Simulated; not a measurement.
# Rh2O6Sr2, r2SCAN +U: a self-consistent calculation at fixed positions

Program: an electronic-structure code (development build), plane waves with its own PAW datasets. The cell is a known structure type with other elements put in, at an estimated volume. It was generated, and needn't be a real material.

## Input

Lengths are in Å, energies in eV and positions fractional. Keys for the starting density, mixing and convergence are left out.

```yaml
crystal:
  lattice:
    - [0.0, 4.00588031, 4.00588031]
    - [4.00588031, 0.0, 4.00588031]
    - [4.00588031, 4.00588031, 0.0]
  symmetry: { detect: false, time_reversal: true }
  atoms:
    - { symbol: Rh, position: [0.0, 0.0, 0.0], spin: 5.0 }
    - { symbol: Rh, position: [0.5, 0.5, 0.5], spin: 5.0 }
    - { symbol: O, position: [0.75, 0.25, 0.25] }
    - { symbol: O, position: [0.25, 0.75, 0.75] }
    - { symbol: O, position: [0.25, 0.75, 0.25] }
    - { symbol: O, position: [0.75, 0.25, 0.75] }
    - { symbol: O, position: [0.25, 0.25, 0.75] }
    - { symbol: O, position: [0.75, 0.75, 0.25] }
    - { symbol: Sr, position: [0.25, 0.25, 0.25] }
    - { symbol: Sr, position: [0.75, 0.75, 0.75] }
kpoints:
  mp_grid: { grid: [4, 4, 4], shift: [0.0, 0.0, 0.0] }
magnetization:
  spin_polarized: true
scf:
  occupations: { method: fermi_dirac, width: 0.0154 }
hamiltonian:
  pseudopotentials: { kind: paw }
  xc: r2scan
  hubbard:
    projectors: all-electron-ortho-atomic
    sites: [{ species: Rh, l: d, u_eff: 3.77 }]
basis:
  ecutwfc: 500
```

## Result

- Free energy: -23348.8195 eV per cell, -2334.8819 eV per atom (its zero depends on the PAW datasets)
- Energy extrapolated to zero smearing: -23348.8181 eV per cell
- Valence electrons: 90
- k-points at the start of the run: 36
- Spin: collinear
- Total spin moment of the cell: about 2.3 μB

Electrons near each atom are the smooth valence density's integral over a sphere (radii in Å: Rh 1.40, O 0.95, Sr 1.40). The spheres may overlap, only waves up to 11 Å⁻¹ are summed, and the values aren't ionic charges. The spin moments are the program's own, from other spheres that don't overlap.

| Atom | Electrons | Spin moment, μB |
|---|---|---|
| Rh 1 | 16.65 | 0.67 |
| Rh 2 | 16.66 | 0.66 |
| O 3 | 5.69 | 0.12 |
| O 4 | 5.69 | 0.12 |
| O 5 | 5.69 | 0.10 |
| O 6 | 5.69 | 0.10 |
| O 7 | 5.69 | 0.12 |
| O 8 | 5.69 | 0.12 |
| Sr 9 | 7.98 | 0.00 |
| Sr 10 | 7.98 | 0.00 |

Long-wave Fourier components of the smooth valence density, as the integral over the cell of the density times exp(-iG·r), in electrons:

| h k l | d, Å | Re | Im |
|---|---|---|---|
| 0 1 1 | 4.006 | 23.3 | 0.00 |
| 1 0 1 | 4.006 | 23.3 | 0.00 |
| 1 1 0 | 4.006 | 23.3 | 0.00 |
| 0 1 -1 | 2.833 | 19.8 | 0.00 |
| 1 0 -1 | 2.833 | 19.9 | 0.00 |
| 1 1 2 | 2.833 | 19.8 | 0.00 |
| 1 2 1 | 2.833 | 19.7 | 0.00 |
| 1 -1 0 | 2.833 | 19.8 | 0.00 |
| 2 1 1 | 2.833 | 19.8 | 0.00 |
| 0 2 1 | 2.416 | 0.05 | 0.00 |
| 1 0 2 | 2.416 | -0.06 | 0.00 |
| 1 2 0 | 2.416 | 0.05 | 0.00 |
| 1 2 2 | 2.416 | 0.05 | 0.00 |
| 1 -1 1 | 2.416 | -0.05 | 0.00 |

This state isn't known to be the ground state.
